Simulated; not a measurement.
# AuAgCs2Cl6, PBE: a self-consistent calculation at fixed positions

Program: an electronic-structure code (development build), plane waves with its own PAW datasets. The cell is strained, with displaced atoms. It was generated, and needn't be a real material.

## Input

Lengths are in Å, energies in eV and positions fractional. Keys for the starting density, mixing and convergence are left out.

```yaml
crystal:
  lattice:
    - [0.150229, 7.484487, 0.049051]
    - [7.159277, 0.150229, 0.017814]
    - [3.641465, 3.780769, -5.378798]
  atoms:
    - { symbol: Au, position: [0.010085, 0.019724, 0.964495] }
    - { symbol: Ag, position: [0.517395, 0.492016, 0.991279] }
    - { symbol: Cs, position: [0.752102, 0.250874, 0.48267] }
    - { symbol: Cs, position: [0.259124, 0.739885, 0.494973] }
    - { symbol: Cl, position: [0.32677, 0.289204, 0.430259] }
    - { symbol: Cl, position: [0.706763, 0.712736, 0.537904] }
    - { symbol: Cl, position: [0.203659, 0.218039, 0.994612] }
    - { symbol: Cl, position: [0.246272, 0.777796, 0.986226] }
    - { symbol: Cl, position: [0.774775, 0.793419, 0.028027] }
    - { symbol: Cl, position: [0.758892, 0.225649, 0.007582] }
kpoints:
  mp_grid: { grid: [3, 3, 4], shift: [0.0, 0.0, 0.0] }
magnetization:
  spin_polarized: false
scf:
  occupations: { method: fermi_dirac }
  lower_state_search: "off"
hamiltonian:
  pseudopotentials: { kind: paw }
  xc: pbe
basis:
  ecutwfc: 420
```

## Result

- Free energy: -38568.5397 eV per cell, -3856.8540 eV per atom (its zero depends on the PAW datasets)
- Energy extrapolated to zero smearing: -38568.5371 eV per cell
- Valence electrons: 98
- k-points at the start of the run: 19
- Spin: not polarised

Electrons near each atom are the smooth valence density's integral over a sphere (radii in Å: Au 1.40, Ag 1.40, Cs 1.40, Cl 1.28). The spheres may overlap, only waves up to 11 Å⁻¹ are summed, and the values aren't ionic charges.

| Atom | Electrons |
|---|---|
| Au 1 | 18.15 |
| Ag 2 | 17.97 |
| Cs 3 | 6.69 |
| Cs 4 | 6.69 |
| Cl 5 | 6.23 |
| Cl 6 | 6.21 |
| Cl 7 | 6.31 |
| Cl 8 | 6.19 |
| Cl 9 | 6.40 |
| Cl 10 | 6.26 |

Long-wave Fourier components of the smooth valence density, as the integral over the cell of the density times exp(-iG·r), in electrons:

| h k l | d, Å | Re | Im |
|---|---|---|---|
| 1 0 0 | 6.191 | -1.90 | 1.45 |
| 1 0 1 | 6.116 | 5.87 | 3.49 |
| 0 1 0 | 5.981 | 0.92 | -2.95 |
| 0 1 1 | 5.956 | 3.50 | -0.69 |
| 0 0 1 | 5.412 | 31.6 | 1.92 |
| 1 1 1 | 5.279 | 32.9 | -0.12 |
| 1 -1 0 | 5.067 | 31.1 | -0.77 |
| 1 1 0 | 3.803 | 30.0 | -3.13 |
| 1 1 2 | 3.755 | 28.9 | 5.44 |
| 2 0 1 | 3.740 | 27.9 | -2.35 |
| 1 -1 -1 | 3.709 | 27.7 | -3.04 |
| 1 -1 1 | 3.688 | 26.9 | 2.50 |
| 0 2 1 | 3.577 | 28.2 | 4.69 |
| 1 0 -1 | 3.266 | 4.48 | -2.21 |

This state isn't known to be the ground state.
